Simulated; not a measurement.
# V2Fe2, a composed functional: a self-consistent calculation at fixed positions

Program: an electronic-structure code (development build), plane waves with its own PAW datasets. The cell is strained, with displaced atoms. It was generated, and needn't be a real material.

## Input

Lengths are in Å, energies in eV and positions fractional. Keys for the starting density, mixing and convergence are left out.

```yaml
crystal:
  lattice:
    - [2.965669, -0.015143, -2.945591]
    - [0.000997, 2.971163, 0.01614]
    - [2.982087, 0.017137, 2.962009]
  atoms:
    - { symbol: V, position: [0.105073, 0.352771, 0.498092], spin: 2.0 }
    - { symbol: V, position: [0.449744, 0.550445, 0.994831], spin: 2.0 }
    - { symbol: Fe, position: [0.952212, 0.076062, 0.987747], spin: 4.0 }
    - { symbol: Fe, position: [0.56335, 0.003178, 0.550008], spin: 4.0 }
kpoints:
  mp_grid: { grid: [4, 6, 4], shift: [0, 0, 0] }
magnetization:
  spin_polarized: true
scf:
  occupations: { method: fermi_dirac }
hamiltonian:
  pseudopotentials: { kind: paw }
  xc:
    exchange: pbe
    correlation: pbe
    exx: [{ coeff: 0.38, omega: 1.015 }, { coeff: 0.135 }]
basis:
  ecutwfc: 420
```

## Result

- Free energy: -14778.4511 eV per cell, -3694.6128 eV per atom (its zero depends on the PAW datasets)
- Energy extrapolated to zero smearing: -14778.4281 eV per cell
- Valence electrons: 58
- k-points at the start of the run: 52
- Spin: collinear
- Total spin moment of the cell: about 1.4 μB

Electrons near each atom are the smooth valence density's integral over a sphere (radii in Å: V 1.40, Fe 1.40). The spheres may overlap, only waves up to 11 Å⁻¹ are summed, and the values aren't ionic charges. The spin moments are the program's own, from other spheres that don't overlap.

| Atom | Electrons | Spin moment, μB |
|---|---|---|
| V 1 | 12.64 | -1.66 |
| V 2 | 12.50 | -1.68 |
| Fe 3 | 15.95 | 2.98 |
| Fe 4 | 16.05 | 2.89 |

Long-wave Fourier components of the smooth valence density, as the integral over the cell of the density times exp(-iG·r), in electrons:

| h k l | d, Å | Re | Im |
|---|---|---|---|
| 0 0 1 | 4.203 | 0.61 | 5.37 |
| 1 0 0 | 4.180 | -1.21 | -0.32 |
| 1 0 1 | 2.974 | 4.78 | -1.06 |
| 0 1 0 | 2.971 | 8.63 | -9.56 |
| 1 0 -1 | 2.954 | 7.95 | 4.44 |
| 0 1 1 | 2.436 | -2.80 | 7.01 |
| 1 -1 0 | 2.430 | 3.57 | 21.7 |
| 0 1 -1 | 2.417 | -3.34 | -0.17 |
| 1 1 0 | 2.413 | 0.92 | 0.33 |
| 1 -1 -1 | 2.106 | 20.3 | 2.48 |
| 1 1 1 | 2.103 | 27.0 | -4.91 |
| 0 0 2 | 2.102 | 27.6 | -3.26 |
| 1 -1 1 | 2.101 | 17.1 | -1.27 |
| 2 0 0 | 2.090 | 19.5 | -3.55 |

This state isn't known to be the ground state.
